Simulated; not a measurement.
# K4O6Se2, PBE: a self-consistent calculation at fixed positions

Program: an electronic-structure code (development build), plane waves with its own PAW datasets. The cell is a known structure type with other elements put in, at an estimated volume. It was generated, and needn't be a real material.

## Input

Lengths are in Å, energies in eV and positions fractional. Keys for the starting density, mixing and convergence are left out.

```yaml
crystal:
  lattice:
    - [3.067813, 5.313604, 0.0]
    - [-3.067813, 5.313604, 0.0]
    - [0.0, 0.0, 6.907587]
  atoms:
    - { symbol: K, position: [0.0, 0.0, 0.0] }
    - { symbol: O, position: [0.269, 0.1126, 0.2595] }
    - { symbol: O, position: [0.6184, 0.269, 0.2595] }
    - { symbol: O, position: [0.1126, 0.6184, 0.2595] }
    - { symbol: O, position: [0.731, 0.8874, 0.7405] }
    - { symbol: O, position: [0.3816, 0.731, 0.7405] }
    - { symbol: O, position: [0.8874, 0.3816, 0.7405] }
    - { symbol: K, position: [0.3333, 0.3334, 0.6246] }
    - { symbol: K, position: [0.6667, 0.6666, 0.3754] }
    - { symbol: Se, position: [0.3333, 0.3334, 0.14428] }
    - { symbol: Se, position: [0.6667, 0.6666, 0.85572] }
    - { symbol: K, position: [0.0, 0.0, 0.5] }
kpoints:
  mp_grid: { grid: [4, 4, 3], shift: [0.0, 0.0, 0.5] }
magnetization:
  spin_polarized: false
scf:
  occupations: { method: cold, width: 0.0578 }
  lower_state_search: "off"
hamiltonian:
  pseudopotentials: { kind: paw }
  xc: pbe
basis:
  ecutwfc: 420
```

## Result

- Free energy: -20496.4877 eV per cell, -1708.0406 eV per atom (its zero depends on the PAW datasets)
- Energy extrapolated to zero smearing: -20496.4877 eV per cell
- Valence electrons: 104
- k-points at the start of the run: 26
- Spin: not polarised

Electrons near each atom are the smooth valence density's integral over a sphere (radii in Å: K 1.40, O 0.95, Se 1.40). The spheres may overlap, only waves up to 11 Å⁻¹ are summed, and the values aren't ionic charges.

| Atom | Electrons |
|---|---|
| K 1 | 7.90 |
| O 2 | 5.66 |
| O 3 | 5.66 |
| O 4 | 5.66 |
| O 5 | 5.66 |
| O 6 | 5.66 |
| O 7 | 5.66 |
| K 8 | 7.85 |
| K 9 | 7.85 |
| Se 10 | 16.15 |
| Se 11 | 16.15 |
| K 12 | 7.89 |

Long-wave Fourier components of the smooth valence density, as the integral over the cell of the density times exp(-iG·r), in electrons:

| h k l | d, Å | Re | Im |
|---|---|---|---|
| 0 0 1 | 6.908 | 4.75 | 0.00 |
| 0 1 0 | 5.314 | -7.48 | 0.00 |
| 1 0 0 | 5.314 | -7.46 | 0.00 |
| 1 1 0 | 5.314 | -7.46 | 0.00 |
| 0 1 1 | 4.212 | -22.6 | 0.00 |
| 0 1 -1 | 4.212 | 16.3 | 0.00 |
| 1 0 1 | 4.212 | -22.6 | 0.00 |
| 1 0 -1 | 4.212 | 16.3 | 0.00 |
| 1 1 1 | 4.212 | 16.3 | 0.00 |
| 1 1 -1 | 4.212 | -22.6 | 0.00 |
| 0 0 2 | 3.454 | -23.1 | 0.00 |
| 1 -1 0 | 3.068 | 32.8 | 0.00 |
| 1 2 0 | 3.068 | 32.8 | 0.00 |
| 2 1 0 | 3.068 | 32.8 | 0.00 |

This state isn't known to be the ground state.
